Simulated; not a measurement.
# CsF3Gd, a composed functional: a self-consistent calculation at fixed positions

Program: an electronic-structure code (development build), plane waves with its own PAW datasets. The cell is a known structure type with other elements put in, then strained and with its atoms displaced. It was generated, and needn't be a real material.

## Input

Lengths are in Å, energies in eV and positions fractional. Keys for the starting density, mixing and convergence are left out.

```yaml
crystal:
  lattice:
    - [4.768597, -0.002258, 0.04338]
    - [-0.002258, 4.888609, 0.004843]
    - [0.04338, 0.004843, 4.819049]
  atoms:
    - { symbol: Cs, position: [0.49566, 0.498616, 0.497913] }
    - { symbol: F, position: [0.501358, 0.006436, 0.998733] }
    - { symbol: F, position: [0.012926, 0.497053, 0.999999] }
    - { symbol: F, position: [0.999539, 0.989504, 0.499604] }
    - { symbol: Gd, position: [0.985661, 0.994711, 0.004569] }
kpoints:
  mp_grid: { grid: [4, 4, 4], shift: [0.0, 0.0, 0.5] }
magnetization:
  spin_polarized: false
scf:
  occupations: { method: fermi_dirac }
  lower_state_search: standard
hamiltonian:
  pseudopotentials: { kind: paw }
  xc: { exchange: r2scan, correlation: pbesol }
basis:
  ecutwfc: 500
```

## Result

- Free energy: -17488.6052 eV per cell, -3497.7210 eV per atom (its zero depends on the PAW datasets)
- Energy extrapolated to zero smearing: -17488.5810 eV per cell
- Valence electrons: 48
- k-points at the start of the run: 32
- Spin: not polarised

Electrons near each atom are the smooth valence density's integral over a sphere (radii in Å: Cs 1.40, F 0.96, Gd 1.40). The spheres may overlap, only waves up to 11 Å⁻¹ are summed, and the values aren't ionic charges.

| Atom | Electrons |
|---|---|
| Cs 1 | 6.68 |
| F 2 | 6.75 |
| F 3 | 6.73 |
| F 4 | 6.74 |
| Gd 5 | 15.91 |

Long-wave Fourier components of the smooth valence density, as its integral over the cell times exp(-iG·r), in electrons:

| h k l | d, Å | Re | Im |
|---|---|---|---|
| 0 1 0 | 4.889 | 15.1 | 0.47 |
| 0 0 1 | 4.818 | 15.1 | -0.44 |
| 1 0 0 | 4.768 | 15.0 | 0.65 |
| 0 1 1 | 3.435 | 9.67 | -0.58 |
| 0 1 -1 | 3.428 | 9.64 | -0.06 |
| 1 0 1 | 3.420 | 9.57 | 0.36 |
| 1 -1 0 | 3.415 | 9.62 | 0.77 |
| 1 1 0 | 3.412 | 9.50 | 2.66 |
| 1 0 -1 | 3.359 | 9.34 | 1.05 |
| 1 1 1 | 2.803 | -8.56 | 1.00 |
| 1 -1 1 | 2.801 | -8.48 | 0.85 |
| 1 -1 -1 | 2.771 | -8.43 | 1.60 |
| 1 1 -1 | 2.766 | -8.50 | 1.75 |
| 0 2 0 | 2.444 | 25.2 | 1.05 |

This state isn't known to be the ground state.
